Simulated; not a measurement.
# Si4BrPrBi2, r2SCAN: a self-consistent calculation at fixed positions

Program: an electronic-structure code (development build), plane waves with its own PAW datasets. The cell is a known structure type with other elements put in, at an estimated volume. It was generated, and needn't be a real material.

## Input

Lengths are in Å, energies in eV and positions fractional. Keys for the starting density, mixing and convergence are left out.

```yaml
crystal:
  lattice:
    - [4.170378, 0.0, 0.0]
    - [0.0, 4.170378, 0.0]
    - [0.0, 0.0, 10.107047]
  atoms:
    - { symbol: Si, position: [0.5, 0.0, 0.85] }
    - { symbol: Si, position: [0.0, 0.5, 0.85] }
    - { symbol: Si, position: [0.5, 0.0, 0.15] }
    - { symbol: Si, position: [0.0, 0.5, 0.15] }
    - { symbol: Br, position: [0.0, 0.0, 0.5] }
    - { symbol: Pr, position: [0.0, 0.0, 0.0] }
    - { symbol: Bi, position: [0.5, 0.5, 0.7365] }
    - { symbol: Bi, position: [0.5, 0.5, 0.2635] }
kpoints:
  mp_grid: { grid: [4, 4, 2], shift: [0.5, 0.5, 0.5] }
magnetization:
  spin_polarized: false
scf:
  occupations: { method: fermi_dirac }
  lower_state_search: standard
hamiltonian:
  pseudopotentials: { kind: paw }
  xc: r2scan
basis:
  ecutwfc: 500
```

## Result

- Free energy: -37107.9517 eV per cell, -4638.4940 eV per atom (its zero depends on the PAW datasets)
- Energy extrapolated to zero smearing: -37107.8351 eV per cell
- Valence electrons: 66
- k-points at the start of the run: 3
- Spin: not polarised

Electrons near each atom are the smooth valence density's integral over a sphere (radii in Å: Si 1.40, Br 1.40, Pr 1.40, Bi 1.40). The spheres may overlap, only waves up to 11 Å⁻¹ are summed, and the values aren't ionic charges.

| Atom | Electrons |
|---|---|
| Si 1 | 3.91 |
| Si 2 | 3.91 |
| Si 3 | 3.91 |
| Si 4 | 3.91 |
| Br 5 | 6.01 |
| Pr 6 | 11.25 |
| Bi 7 | 13.32 |
| Bi 8 | 13.32 |

Long-wave Fourier components of the smooth valence density, as its integral over the cell times exp(-iG·r), in electrons:

| h k l | d, Å | Re | Im |
|---|---|---|---|
| 0 0 1 | 10.107 | 11.4 | 0.00 |
| 0 0 2 | 5.053 | -11.1 | 0.00 |
| 0 1 0 | 4.170 | -7.92 | 0.00 |
| 1 0 0 | 4.170 | -7.92 | 0.00 |
| 0 1 1 | 3.855 | 5.13 | 0.00 |
| 0 1 -1 | 3.855 | 5.13 | 0.00 |
| 1 0 1 | 3.855 | 5.13 | 0.00 |
| 1 0 -1 | 3.855 | 5.13 | 0.00 |
| 0 0 3 | 3.369 | 1.86 | 0.00 |
| 0 1 2 | 3.216 | 26.1 | 0.00 |
| 0 1 -2 | 3.216 | 26.1 | 0.00 |
| 1 0 2 | 3.216 | 26.1 | 0.00 |
| 1 0 -2 | 3.216 | 26.1 | 0.00 |
| 1 1 0 | 2.949 | 19.4 | 0.00 |

This state isn't known to be the ground state.
